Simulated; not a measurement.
# Rh4Ge4Nb4, a composed functional +U: a self-consistent calculation at fixed positions

Program: an electronic-structure code (development build), plane waves with its own PAW datasets. The cell is a known structure type with other elements put in, then strained and with its atoms displaced. It was generated, and needn't be a real material.

## Input

Lengths are in Å, energies in eV and positions fractional. Keys for the starting density, mixing and convergence are left out.

```yaml
crystal:
  lattice:
    - [6.28404, 0.039035, 0.06762]
    - [0.022915, 3.973571, 0.067927]
    - [0.077239, 0.13217, 7.513494]
  atoms:
    - { symbol: Rh, position: [0.146566, 0.267959, 0.55696] }
    - { symbol: Rh, position: [0.350975, 0.746131, 0.05704] }
    - { symbol: Rh, position: [0.634308, 0.258436, 0.941992] }
    - { symbol: Rh, position: [0.847214, 0.753307, 0.437902] }
    - { symbol: Ge, position: [0.768777, 0.242858, 0.638765] }
    - { symbol: Ge, position: [0.733075, 0.742942, 0.126114] }
    - { symbol: Ge, position: [0.260624, 0.23752, 0.874717] }
    - { symbol: Ge, position: [0.233972, 0.711614, 0.362616] }
    - { symbol: Nb, position: [0.027142, 0.242366, 0.158711] }
    - { symbol: Nb, position: [0.465625, 0.762528, 0.67343] }
    - { symbol: Nb, position: [0.529339, 0.246815, 0.318305] }
    - { symbol: Nb, position: [0.975835, 0.754285, 0.829007] }
kpoints:
  mp_grid: { grid: [3, 5, 3], shift: [0.5, 0.0, 0.0] }
magnetization:
  spin_polarized: false
scf:
  occupations: { method: gaussian, width: 0.016 }
  lower_state_search: "off"
hamiltonian:
  pseudopotentials: { kind: paw }
  xc: { exchange: pbe, correlation: lda }
  hubbard:
    projectors: all-electron-ortho-atomic
    sites: [{ species: Rh, l: d, u_eff: 2.04 }]
basis:
  ecutwfc: 420
```

## Result

- Free energy: -61524.9277 eV per cell, -5127.0773 eV per atom (its zero depends on the PAW datasets)
- Energy extrapolated to zero smearing: -61524.9274 eV per cell
- Valence electrons: 176
- k-points at the start of the run: 23
- Spin: not polarised

Electrons near each atom are the smooth valence density's integral over a sphere (radii in Å: Rh 1.40, Ge 1.40, Nb 1.40). The spheres may overlap, only waves up to 11 Å⁻¹ are summed, and the values aren't ionic charges.

| Atom | Electrons |
|---|---|
| Rh 1 | 16.62 |
| Rh 2 | 16.71 |
| Rh 3 | 16.68 |
| Rh 4 | 16.59 |
| Ge 5 | 13.52 |
| Ge 6 | 13.58 |
| Ge 7 | 13.66 |
| Ge 8 | 13.59 |
| Nb 9 | 11.32 |
| Nb 10 | 11.23 |
| Nb 11 | 11.27 |
| Nb 12 | 11.32 |

Eigenvalues of the Hubbard occupation matrices (for one spin):

- Rh 1 4d: 0.81 0.83 0.84 0.85 0.89
- Rh 2 4d: 0.81 0.83 0.84 0.85 0.89
- Rh 3 4d: 0.81 0.83 0.84 0.85 0.89
- Rh 4 4d: 0.81 0.84 0.84 0.85 0.89

Long-wave Fourier components of the smooth valence density, as the integral over the cell of the density times exp(-iG·r), in electrons:

| h k l | d, Å | Re | Im |
|---|---|---|---|
| 0 0 1 | 7.509 | 3.25 | -0.17 |
| 1 0 0 | 6.283 | -0.45 | -1.15 |
| 1 0 1 | 4.869 | -16.6 | -0.23 |
| 1 0 -1 | 4.770 | -16.9 | -1.60 |
| 0 1 0 | 3.972 | -2.46 | -0.21 |
| 0 0 2 | 3.755 | 15.5 | -0.40 |
| 0 1 1 | 3.562 | 22.1 | 2.12 |
| 0 1 -1 | 3.462 | -18.7 | -3.43 |
| 1 1 0 | 3.374 | -0.89 | 2.56 |
| 1 -1 0 | 3.340 | -0.03 | 2.55 |
| 1 0 2 | 3.253 | 11.9 | -1.55 |
| 1 0 -2 | 3.194 | -10.6 | -0.73 |
| 2 0 0 | 3.141 | -24.0 | -0.99 |
| 1 1 1 | 3.126 | 8.25 | -3.06 |

This state isn't known to be the ground state.
